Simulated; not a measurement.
# Nd2Ge4B2Li, PBE +U: a self-consistent calculation at fixed positions

Program: an electronic-structure code (development build), plane waves with its own PAW datasets. The cell is a known structure type with other elements put in, at an estimated volume. It was generated, and needn't be a real material.

## Input

Lengths are in Å, energies in eV and positions fractional. Keys for the starting density, mixing and convergence are left out.

```yaml
crystal:
  lattice:
    - [3.96185693, 0.0, 0.0]
    - [1.98092896, -10.06536541, 0.0]
    - [0.0, 0.0, -4.17608906]
  atoms:
    - { symbol: Nd, position: [0.16537, 0.66926, 0.0] }
    - { symbol: Nd, position: [0.83463, 0.33074, 0.0] }
    - { symbol: Ge, position: [0.05651, 0.88698, 0.5] }
    - { symbol: Ge, position: [0.94349, 0.11302, 0.5] }
    - { symbol: Ge, position: [0.4433, 0.1134, 0.0] }
    - { symbol: Ge, position: [0.5567, 0.8866, 0.0] }
    - { symbol: B, position: [0.28647, 0.42706, 0.5] }
    - { symbol: B, position: [0.71353, 0.57294, 0.5] }
    - { symbol: Li, position: [0.0, 0.0, 0.0] }
kpoints:
  mp_grid: { grid: [5, 2, 4], shift: [0.5, 0.5, 0.5] }
magnetization:
  spin_polarized: true
scf:
  occupations: { method: fermi_dirac }
hamiltonian:
  pseudopotentials: { kind: paw }
  xc: pbe
  hubbard:
    projectors: all-electron-ortho-atomic
    sites: [{ species: Nd, l: f, u_eff: 7.12 }]
basis:
  ecutwfc: 420
```

## Result

- Free energy: -32354.3893 eV per cell, -3594.9321 eV per atom (its zero depends on the PAW datasets)
- Energy extrapolated to zero smearing: -32354.3231 eV per cell
- Valence electrons: 93
- k-points at the start of the run: 10
- Spin: collinear
- Total spin moment of the cell: about 6.2 μB

Electrons near each atom are the smooth valence density's integral over a sphere (radii in Å: Nd 1.40, Ge 1.40, B 1.15, Li 1.40). The spheres may overlap, only waves up to 11 Å⁻¹ are summed, and the values aren't ionic charges. The spin moments are the program's own, from other spheres that don't overlap.

| Atom | Electrons | Spin moment, μB |
|---|---|---|
| Nd 1 | 11.44 | 3.01 |
| Nd 2 | 11.44 | 3.01 |
| Ge 3 | 13.08 | -0.01 |
| Ge 4 | 13.08 | -0.01 |
| Ge 5 | 13.14 | -0.01 |
| Ge 6 | 13.14 | -0.01 |
| B 7 | 2.21 | 0.01 |
| B 8 | 2.21 | 0.01 |
| Li 9 | 4.07 | -0.01 |

Long-wave Fourier components of the smooth valence density, as its integral over the cell times exp(-iG·r), in electrons:

| h k l | d, Å | Re | Im |
|---|---|---|---|
| 0 1 0 | 10.065 | 26.0 | 0.00 |
| 0 2 0 | 5.033 | 1.40 | 0.00 |
| 0 0 1 | 4.176 | 16.4 | 0.00 |
| 1 0 0 | 3.887 | 10.0 | 0.00 |
| 1 1 0 | 3.887 | 10.0 | 0.00 |
| 0 1 1 | 3.857 | -2.69 | 0.00 |
| 0 1 -1 | 3.857 | -2.69 | 0.00 |
| 1 2 0 | 3.412 | -10.8 | 0.00 |
| 1 -1 0 | 3.412 | -10.8 | 0.00 |
| 0 3 0 | 3.355 | -5.80 | 0.00 |
| 0 2 1 | 3.214 | -7.28 | 0.00 |
| 0 2 -1 | 3.214 | -7.28 | 0.00 |
| 1 0 1 | 2.845 | -26.7 | 0.00 |
| 1 0 -1 | 2.845 | -26.7 | 0.00 |

This state isn't known to be the ground state. An open f shell has many self-consistent states, and a run often ends in a higher one.
